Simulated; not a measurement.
# ScCl2Co3, HSE06: a self-consistent calculation at fixed positions

Program: an electronic-structure code (development build), plane waves with its own PAW datasets. The cell is a known structure type with other elements put in, at an estimated volume. It was generated, and needn't be a real material.

## Input

Lengths are in Å, energies in eV and positions fractional. Keys for the starting density, mixing and convergence are left out.

```yaml
crystal:
  lattice:
    - [5.774899, 0.0, 0.0]
    - [-2.887449, 5.001212, 0.0]
    - [0.0, 0.0, 3.558259]
  atoms:
    - { symbol: Sc, position: [0.0, 0.0, 0.0] }
    - { symbol: Cl, position: [0.3333, 0.6667, 0.0] }
    - { symbol: Cl, position: [0.6666, 0.3333, 0.0] }
    - { symbol: Co, position: [0.5, 0.0, 0.5], spin: 3.0 }
    - { symbol: Co, position: [0.5, 0.5, 0.5], spin: 3.0 }
    - { symbol: Co, position: [0.0, 0.5, 0.5], spin: 3.0 }
kpoints:
  mp_grid: { grid: [2, 2, 3], shift: [0, 0, 0] }
magnetization:
  spin_polarized: true
scf:
  occupations: { method: cold, width: 0.0179 }
hamiltonian:
  pseudopotentials: { kind: paw }
  xc: hse06
basis:
  ecutwfc: 420
```

## Result

The hybrid ran on the mesh above. Its free energy and density were then corrected to a 4×4×5 mesh, by adding the change that a PBE run showed between the two meshes.

- Free energy: -19668.7825 eV per cell, -3278.1304 eV per atom (its zero depends on the PAW datasets)
- Valence electrons: 76
- Spin: collinear
- Total spin moment of the cell: about 6.9 μB

Electrons near each atom are the smooth valence density's integral over a sphere (radii in Å: Sc 1.40, Cl 1.28, Co 1.39). The spheres may overlap, only waves up to 11 Å⁻¹ are summed, and the values aren't ionic charges. The spin moments are the program's own, from other spheres that don't overlap.

| Atom | Electrons | Spin moment, μB |
|---|---|---|
| Sc 1 | 9.15 | -0.01 |
| Cl 2 | 6.45 | 0.04 |
| Cl 3 | 6.45 | 0.04 |
| Co 4 | 16.29 | 2.07 |
| Co 5 | 16.29 | 2.07 |
| Co 6 | 16.29 | 2.07 |

Long-wave Fourier components of the smooth valence density, as its integral over the cell times exp(-iG·r), in electrons:

| h k l | d, Å | Re | Im |
|---|---|---|---|
| 0 1 0 | 5.001 | -11.7 | 0.00 |
| 1 0 0 | 5.001 | -11.7 | 0.00 |
| 1 -1 0 | 5.001 | -11.7 | 0.00 |
| 0 0 1 | 3.558 | -25.7 | 0.00 |
| 0 1 1 | 2.899 | 14.9 | 0.00 |
| 0 1 -1 | 2.899 | 14.9 | 0.00 |
| 1 0 1 | 2.899 | 14.9 | 0.00 |
| 1 0 -1 | 2.899 | 14.9 | 0.00 |
| 1 -1 1 | 2.899 | 14.9 | 0.00 |
| 1 -1 -1 | 2.899 | 14.9 | 0.00 |
| 1 1 0 | 2.888 | 0.19 | 0.00 |
| 1 -2 0 | 2.888 | 0.17 | 0.00 |
| 2 -1 0 | 2.887 | 0.17 | 0.00 |
| 0 2 0 | 2.501 | 36.7 | 0.00 |

This state isn't known to be the ground state.
